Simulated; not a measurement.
# Mn4U2, HSE06: a self-consistent calculation at fixed positions

Program: an electronic-structure code (development build), plane waves with its own PAW datasets. The cell matches entry 1537956 of the Crystallography Open Database, at 1.050 times its volume per atom.

## Input

Lengths are in Å, energies in eV and positions fractional. Keys for the starting density, mixing and convergence are left out.

```yaml
crystal:
  lattice:
    - [0.0, 3.63325252, 3.63325252]
    - [3.63325252, 0.0, 3.63325252]
    - [3.63325252, 3.63325252, 0.0]
  atoms:
    - { symbol: Mn, position: [0.625, 0.625, 0.625], spin: 4.5 }
    - { symbol: Mn, position: [0.125, 0.625, 0.625], spin: -4.5 }
    - { symbol: Mn, position: [0.625, 0.625, 0.125], spin: 4.5 }
    - { symbol: Mn, position: [0.625, 0.125, 0.625], spin: -4.5 }
    - { symbol: U, position: [0.0, 0.0, 0.0], spin: 2.0 }
    - { symbol: U, position: [0.25, 0.25, 0.25], spin: -2.0 }
kpoints:
  mp_grid: { grid: [4, 4, 4], shift: [0, 0, 0] }
magnetization:
  spin_polarized: true
scf:
  occupations: { method: fermi_dirac, width: 0.0311 }
hamiltonian:
  pseudopotentials: { kind: paw }
  xc: hse06
basis:
  ecutwfc: 420
```

## Result

- Free energy: -43769.3680 eV per cell, -7294.8947 eV per atom (its zero depends on the PAW datasets)
- Energy extrapolated to zero smearing: -43769.3652 eV per cell
- Valence electrons: 88
- k-points at the start of the run: 18
- Spin: collinear
- Total spin moment of the cell: about -6.8 μB

Electrons near each atom are the smooth valence density's integral over a sphere (radii in Å: Mn 1.40, U 1.40). The spheres may overlap, only waves up to 11 Å⁻¹ are summed, and the values aren't ionic charges. The spin moments are the program's own, from other spheres that don't overlap.

| Atom | Electrons | Spin moment, μB |
|---|---|---|
| Mn 1 | 14.75 | -3.45 |
| Mn 2 | 14.75 | -3.45 |
| Mn 3 | 14.75 | -3.45 |
| Mn 4 | 14.75 | -3.45 |
| U 5 | 11.17 | 2.71 |
| U 6 | 11.17 | 2.71 |

Long-wave Fourier components of the smooth valence density, as the integral over the cell of the density times exp(-iG·r), in electrons:

| h k l | d, Å | Re | Im |
|---|---|---|---|
| 1 1 1 | 4.195 | -8.90 | -8.90 |
| 0 0 1 | 4.195 | -8.90 | 8.90 |
| 0 1 0 | 4.195 | -8.91 | 8.90 |
| 1 0 0 | 4.195 | -8.90 | 8.90 |
| 1 1 2 | 2.569 | 8.00 | 0.00 |
| 1 -1 0 | 2.569 | 8.00 | 0.01 |
| 0 1 -1 | 2.569 | 8.00 | -0.02 |
| 1 0 -1 | 2.569 | 8.00 | -0.01 |
| 1 2 1 | 2.569 | 8.00 | -0.02 |
| 2 1 1 | 2.569 | 8.00 | -0.01 |
| 0 1 2 | 2.191 | 14.1 | 14.1 |
| 0 2 1 | 2.191 | 14.1 | 14.1 |
| 1 0 2 | 2.191 | 14.1 | 14.1 |
| 1 2 2 | 2.191 | 14.1 | -14.1 |

This state isn't known to be the ground state. An open f shell has many self-consistent states, and a run often ends in a higher one.
